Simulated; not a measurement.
# Sr2F2Mg2P2, a composed functional: a self-consistent calculation at fixed positions

Program: an electronic-structure code (development build), plane waves with its own PAW datasets. The cell is a known structure type with other elements put in, at an estimated volume. It was generated, and needn't be a real material.

## Input

Lengths are in Å, energies in eV and positions fractional. Keys for the starting density, mixing and convergence are left out.

```yaml
crystal:
  lattice:
    - [4.012772, 0.0, 0.0]
    - [0.0, 4.012772, 0.0]
    - [0.0, 0.0, 8.969432]
  atoms:
    - { symbol: Sr, position: [0.25, 0.25, 0.3424] }
    - { symbol: Sr, position: [0.75, 0.75, 0.6576] }
    - { symbol: F, position: [0.25, 0.75, 0.5] }
    - { symbol: F, position: [0.75, 0.25, 0.5] }
    - { symbol: Mg, position: [0.25, 0.75, 0.0] }
    - { symbol: Mg, position: [0.75, 0.25, 0.0] }
    - { symbol: P, position: [0.75, 0.75, 0.1642] }
    - { symbol: P, position: [0.25, 0.25, 0.8358] }
kpoints:
  mp_grid: { grid: [5, 5, 2], shift: [0.5, 0.5, 0.0] }
magnetization:
  spin_polarized: false
scf:
  occupations: { method: methfessel_paxton, width: 0.0975 }
  lower_state_search: "off"
hamiltonian:
  pseudopotentials: { kind: paw }
  xc:
    exchange: { pbe: { weight: 1.0, kappa: 0.935, mu: 0.1412 } }
    correlation: { pbe: { weight: 1.0, beta: 0.0816 } }
basis:
  ecutwfc: 420
```

## Result

- Free energy: -13901.4660 eV per cell, -1737.6833 eV per atom (its zero depends on the PAW datasets)
- Energy extrapolated to zero smearing: -13901.4660 eV per cell
- Valence electrons: 64
- k-points at the start of the run: 12
- Spin: not polarised

Electrons near each atom are the smooth valence density's integral over a sphere (radii in Å: Sr 1.40, F 0.96, Mg 1.40, P 1.39). The spheres may overlap, only waves up to 11 Å⁻¹ are summed, and the values aren't ionic charges.

| Atom | Electrons |
|---|---|
| Sr 1 | 8.08 |
| Sr 2 | 8.08 |
| F 3 | 6.73 |
| F 4 | 6.73 |
| Mg 5 | 9.36 |
| Mg 6 | 9.36 |
| P 7 | 4.64 |
| P 8 | 4.64 |

Long-wave Fourier components of the smooth valence density, as its integral over the cell times exp(-iG·r), in electrons:

| h k l | d, Å | Re | Im |
|---|---|---|---|
| 0 0 1 | 8.969 | 0.13 | 0.00 |
| 0 0 2 | 4.485 | 20.8 | 0.00 |
| 0 1 1 | 3.663 | -4.96 | 0.00 |
| 0 1 -1 | 3.663 | 4.96 | 0.00 |
| 1 0 1 | 3.663 | -4.96 | 0.00 |
| 1 0 -1 | 3.663 | 4.96 | 0.00 |
| 0 1 2 | 2.990 | 11.8 | 0.00 |
| 0 1 -2 | 2.990 | -11.8 | 0.00 |
| 1 0 2 | 2.990 | 11.8 | 0.00 |
| 1 0 -2 | 2.990 | -11.8 | 0.00 |
| 0 0 3 | 2.990 | 8.67 | 0.00 |
| 1 1 0 | 2.837 | 12.7 | 0.00 |
| 1 -1 0 | 2.837 | -12.7 | 0.00 |
| 1 1 1 | 2.705 | 6.17 | 0.00 |

This state isn't known to be the ground state.
